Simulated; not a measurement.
# RhO2, r2SCAN: a self-consistent calculation at fixed positions

Program: an electronic-structure code (development build), plane waves with its own PAW datasets. The system is an isolated atom, molecule or cluster in a periodic box.

## Input

Lengths are in Å, energies in eV and positions fractional. Keys for the starting density, mixing and convergence are left out.

```yaml
crystal:
  lattice:
    - [11.574209, 0.0, 0.0]
    - [0.0, 11.574209, 0.0]
    - [0.0, 0.0, 11.574209]
  atoms:
    - { symbol: Rh, position: [0.5, 0.5, 0.5] }
    - { symbol: O, position: [0.62812687, 0.5, 0.58888552] }
    - { symbol: O, position: [0.37187313, 0.5, 0.58888552] }
kpoints:
  mp_grid: { grid: [1, 1, 1], shift: [0.0, 0.0, 0.0] }
magnetization:
  spin_polarized: false
scf:
  occupations: { method: gaussian, width: 0.0113 }
  lower_state_search: "off"
hamiltonian:
  pseudopotentials: { kind: paw }
  xc: r2scan
total_charge: 1
basis:
  ecutwfc: 500
```

## Result

- Free energy: -7535.7442 eV per cell, -2511.9147 eV per atom (its zero depends on the PAW datasets)
- Energy extrapolated to zero smearing: -7535.7442 eV per cell
- Valence electrons: 28
- k-points at the start of the run: 1
- Spin: not polarised

Electrons near each atom are the smooth valence density's integral over a sphere (radii in Å: Rh 1.40, O 0.95). The spheres may overlap, only waves up to 11 Å⁻¹ are summed, and the values aren't ionic charges.

| Atom | Electrons |
|---|---|
| Rh 1 | 16.28 |
| O 2 | 5.33 |
| O 3 | 5.33 |

Long-wave Fourier components of the smooth valence density, as its integral over the cell times exp(-iG·r), in electrons:

| h k l | d, Å | Re | Im |
|---|---|---|---|
| 0 0 1 | 11.574 | -25.5 | 6.36 |
| 0 1 0 | 11.574 | -27.2 | 0.00 |
| 1 0 0 | 11.574 | -23.7 | 0.00 |
| 0 1 1 | 8.184 | 24.8 | -6.20 |
| 0 1 -1 | 8.184 | 24.8 | 6.20 |
| 1 0 1 | 8.184 | 21.8 | -4.35 |
| 1 0 -1 | 8.184 | 21.8 | 4.35 |
| 1 1 0 | 8.184 | 23.0 | 0.00 |
| 1 -1 0 | 8.184 | 23.0 | 0.00 |
| 1 1 1 | 6.682 | -21.2 | 4.24 |
| 1 1 -1 | 6.682 | -21.2 | -4.24 |
| 1 -1 1 | 6.682 | -21.2 | 4.24 |
| 1 -1 -1 | 6.682 | -21.2 | -4.24 |
| 0 0 2 | 5.787 | 19.1 | -10.1 |

This state isn't known to be the ground state.
